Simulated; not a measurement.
# NaCrSe2, a composed functional: a self-consistent calculation at fixed positions

Program: an electronic-structure code (development build), plane waves with its own PAW datasets. The cell is strained, with displaced atoms. It was generated, and needn't be a real material.

## Input

Lengths are in Å, energies in eV and positions fractional. Keys for the starting density, mixing and convergence are left out.

```yaml
crystal:
  lattice:
    - [1.901812, 3.278002, -0.004338]
    - [-1.895925, 3.274603, -0.005755]
    - [0.000617, -2.194816, 6.909072]
  atoms:
    - { symbol: Na, position: [0.518352, 0.48459, 0.500883], spin: 0.0 }
    - { symbol: Cr, position: [0.008165, 0.997273, 0.001535], spin: 3.0 }
    - { symbol: Se, position: [0.263355, 0.254001, 0.80004], spin: 0.0 }
    - { symbol: Se, position: [0.726476, 0.759101, 0.21368], spin: 0.0 }
kpoints:
  mp_grid: { grid: [3, 3, 2], shift: [0, 0, 0] }
magnetization:
  spin_polarized: true
scf:
  occupations: { method: fermi_dirac, width: 0.1455 }
hamiltonian:
  pseudopotentials: { kind: paw }
  xc: { exchange: pbe, correlation: pbe, exx: { coeff: 0.123 } }
basis:
  ecutwfc: 420
```

## Result

The hybrid ran on the mesh above. Its free energy and density were then corrected to a 6×6×3 mesh, by adding the change that a PBE run showed between the two meshes.

- Free energy: -15806.9942 eV per cell, -3951.7486 eV per atom (its zero depends on the PAW datasets)
- Valence electrons: 55
- k-points at the start of the run: 10
- Spin: collinear
- Total spin moment of the cell: about 3.0 μB

Electrons near each atom are the smooth valence density's integral over a sphere (radii in Å: Na 1.40, Cr 1.40, Se 1.40). The spheres may overlap, only waves up to 11 Å⁻¹ are summed, and the values aren't ionic charges. The spin moments are the program's own, from other spheres that don't overlap.

| Atom | Electrons | Spin moment, μB |
|---|---|---|
| Na 1 | 8.27 | -0.01 |
| Cr 2 | 13.06 | 3.02 |
| Se 3 | 15.14 | -0.13 |
| Se 4 | 15.13 | -0.13 |

Long-wave Fourier components of the smooth valence density, as the integral over the cell of the density times exp(-iG·r), in electrons:

| h k l | d, Å | Re | Im |
|---|---|---|---|
| 0 0 1 | 6.906 | 12.4 | -0.43 |
| 0 0 2 | 3.453 | -3.19 | 1.48 |
| 1 0 0 | 3.247 | 0.32 | 0.21 |
| 0 1 0 | 3.242 | 3.33 | -0.52 |
| 1 1 -1 | 3.238 | -0.99 | -0.28 |
| 1 0 -1 | 3.135 | -5.86 | -2.83 |
| 0 1 -1 | 3.132 | -5.25 | 0.91 |
| 1 1 0 | 3.121 | -6.01 | -0.25 |
| 1 0 1 | 2.775 | 34.3 | -1.53 |
| 1 1 -2 | 2.773 | 33.9 | 1.25 |
| 0 1 1 | 2.770 | 35.1 | -1.02 |
| 1 0 -2 | 2.577 | -5.84 | -0.58 |
| 0 1 -2 | 2.576 | -8.16 | -0.83 |
| 1 1 1 | 2.566 | -4.91 | 0.15 |

This state isn't known to be the ground state. The atoms' spin moments are those before the correction to the finer mesh.
